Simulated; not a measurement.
# Pb4Se4, r2SCAN: a self-consistent calculation at fixed positions

Program: an electronic-structure code (development build), plane waves with its own PAW datasets. The cell is disordered. It was generated, and needn't be a real material.

## Input

Lengths are in Å, energies in eV and positions fractional. Keys for the starting density, mixing and convergence are left out.

```yaml
crystal:
  lattice:
    - [6.304551, -0.860667, 0.021121]
    - [0.03088, 6.906923, -0.56436]
    - [1.736647, -0.501891, 5.409289]
  atoms:
    - { symbol: Pb, position: [0.100361, 0.30774, 0.709477] }
    - { symbol: Pb, position: [0.087819, 0.825122, 0.654947] }
    - { symbol: Pb, position: [0.962242, 0.04271, 0.236073] }
    - { symbol: Pb, position: [0.491676, 0.162512, 0.192795] }
    - { symbol: Se, position: [0.18182, 0.48365, 0.215327] }
    - { symbol: Se, position: [0.538214, 0.814145, 0.761111] }
    - { symbol: Se, position: [0.799172, 0.605811, 0.101954] }
    - { symbol: Se, position: [0.610249, 0.390477, 0.704357] }
kpoints:
  mp_grid: { grid: [3, 3, 4], shift: [0.5, 0.5, 0.5] }
magnetization:
  spin_polarized: false
scf:
  occupations: { method: fermi_dirac }
  lower_state_search: "off"
hamiltonian:
  pseudopotentials: { kind: paw }
  xc: r2scan
basis:
  ecutwfc: 500
```

## Result

- Free energy: -69595.6493 eV per cell, -8699.4562 eV per atom (its zero depends on the PAW datasets)
- Energy extrapolated to zero smearing: -69595.5673 eV per cell
- Valence electrons: 120
- k-points at the start of the run: 18
- Spin: not polarised

Electrons near each atom are the smooth valence density's integral over a sphere (radii in Å: Pb 1.40, Se 1.40). The spheres may overlap, only waves up to 11 Å⁻¹ are summed, and the values aren't ionic charges.

| Atom | Electrons |
|---|---|
| Pb 1 | 11.91 |
| Pb 2 | 11.88 |
| Pb 3 | 11.94 |
| Pb 4 | 11.87 |
| Se 5 | 14.83 |
| Se 6 | 14.76 |
| Se 7 | 14.77 |
| Se 8 | 14.76 |

Long-wave Fourier components of the smooth valence density, as its integral over the cell times exp(-iG·r), in electrons:

| h k l | d, Å | Re | Im |
|---|---|---|---|
| 0 1 0 | 6.812 | -12.7 | -2.23 |
| 1 0 0 | 6.014 | 4.19 | 2.47 |
| 0 0 1 | 5.364 | 7.08 | 3.80 |
| 1 0 1 | 4.785 | -6.77 | -5.78 |
| 1 -1 0 | 4.710 | 6.82 | -4.14 |
| 0 1 -1 | 4.509 | 2.77 | 3.45 |
| 1 1 0 | 4.331 | -7.71 | 1.00 |
| 1 -1 1 | 4.303 | 0.54 | -2.86 |
| 0 1 1 | 3.971 | -15.5 | 4.09 |
| 1 1 1 | 3.616 | 6.54 | 8.62 |
| 1 0 -1 | 3.511 | 1.32 | 23.5 |
| 0 2 0 | 3.406 | 0.60 | 11.6 |
| 1 1 -1 | 3.167 | -36.5 | -13.2 |
| 1 -2 0 | 3.077 | 2.42 | 5.76 |

This state isn't known to be the ground state.
